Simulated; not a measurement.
# As8Pr4Ag4, PBE: a self-consistent calculation at fixed positions

Program: an electronic-structure code (development build), plane waves with its own PAW datasets. The cell is strained, with displaced atoms. It was generated, and needn't be a real material.

## Input

Lengths are in Å, energies in eV and positions fractional. Keys for the starting density, mixing and convergence are left out.

```yaml
crystal:
  lattice:
    - [21.144454, -0.474785, -0.112912]
    - [-0.090496, 4.029196, -0.02038]
    - [-0.021851, -0.020692, 4.013828]
  atoms:
    - { symbol: As, position: [0.001485, 0.236231, 0.221574] }
    - { symbol: As, position: [0.49568, 0.723529, 0.701278] }
    - { symbol: As, position: [0.501746, 0.277589, 0.299372] }
    - { symbol: As, position: [0.991815, 0.744693, 0.818917] }
    - { symbol: Pr, position: [0.119004, 0.248571, 0.725952] }
    - { symbol: Pr, position: [0.37992, 0.768136, 0.170952] }
    - { symbol: Pr, position: [0.610679, 0.260855, 0.762759] }
    - { symbol: Pr, position: [0.885088, 0.731556, 0.269581] }
    - { symbol: Ag, position: [0.241904, 0.234215, 0.219068] }
    - { symbol: Ag, position: [0.249194, 0.746816, 0.736686] }
    - { symbol: Ag, position: [0.747236, 0.19944, 0.264823] }
    - { symbol: Ag, position: [0.749418, 0.748849, 0.774492] }
    - { symbol: As, position: [0.340222, 0.241421, 0.72475] }
    - { symbol: As, position: [0.165299, 0.749818, 0.26808] }
    - { symbol: As, position: [0.839509, 0.238763, 0.754555] }
    - { symbol: As, position: [0.669075, 0.732753, 0.292347] }
kpoints:
  mp_grid: { grid: [1, 5, 5], shift: [0.5, 0.5, 0.5] }
magnetization:
  spin_polarized: false
scf:
  occupations: { method: fermi_dirac }
  lower_state_search: "off"
hamiltonian:
  pseudopotentials: { kind: paw }
  xc: pbe
basis:
  ecutwfc: 420
```

## Result

- Free energy: -96958.8341 eV per cell, -6059.9271 eV per atom (its zero depends on the PAW datasets)
- Energy extrapolated to zero smearing: -96957.9378 eV per cell
- Valence electrons: 248
- k-points at the start of the run: 13
- Spin: not polarised

Electrons near each atom are the smooth valence density's integral over a sphere (radii in Å: As 1.40, Pr 1.40, Ag 1.40). The spheres may overlap, only waves up to 11 Å⁻¹ are summed, and the values aren't ionic charges.

| Atom | Electrons |
|---|---|
| As 1 | 14.00 |
| As 2 | 14.05 |
| As 3 | 14.06 |
| As 4 | 14.03 |
| Pr 5 | 10.43 |
| Pr 6 | 10.47 |
| Pr 7 | 10.43 |
| Pr 8 | 10.46 |
| Ag 9 | 18.22 |
| Ag 10 | 18.22 |
| Ag 11 | 18.25 |
| Ag 12 | 18.23 |
| As 13 | 14.17 |
| As 14 | 14.30 |
| As 15 | 14.15 |
| As 16 | 14.27 |

Long-wave Fourier components of the smooth valence density, as its integral over the cell times exp(-iG·r), in electrons:

| h k l | d, Å | Re | Im |
|---|---|---|---|
| 1 0 0 | 21.128 | 0.73 | -0.18 |
| 2 0 0 | 10.564 | -37.1 | 0.20 |
| 3 0 0 | 7.043 | -2.54 | 1.31 |
| 4 0 0 | 5.282 | 50.4 | 9.39 |
| 5 0 0 | 4.226 | 1.62 | 5.87 |
| 0 1 0 | 4.026 | 2.06 | 0.78 |
| 0 0 1 | 4.013 | -1.33 | 0.47 |
| 1 -1 0 | 3.988 | 5.58 | 0.54 |
| 1 0 -1 | 3.951 | 11.0 | 0.76 |
| 1 0 1 | 3.935 | 12.0 | -4.98 |
| 1 1 0 | 3.922 | 3.30 | 1.12 |
| 2 -1 0 | 3.820 | -16.3 | 5.60 |
| 2 0 -1 | 3.766 | 16.2 | 4.66 |
| 2 0 1 | 3.738 | -15.5 | 6.61 |

This state isn't known to be the ground state.
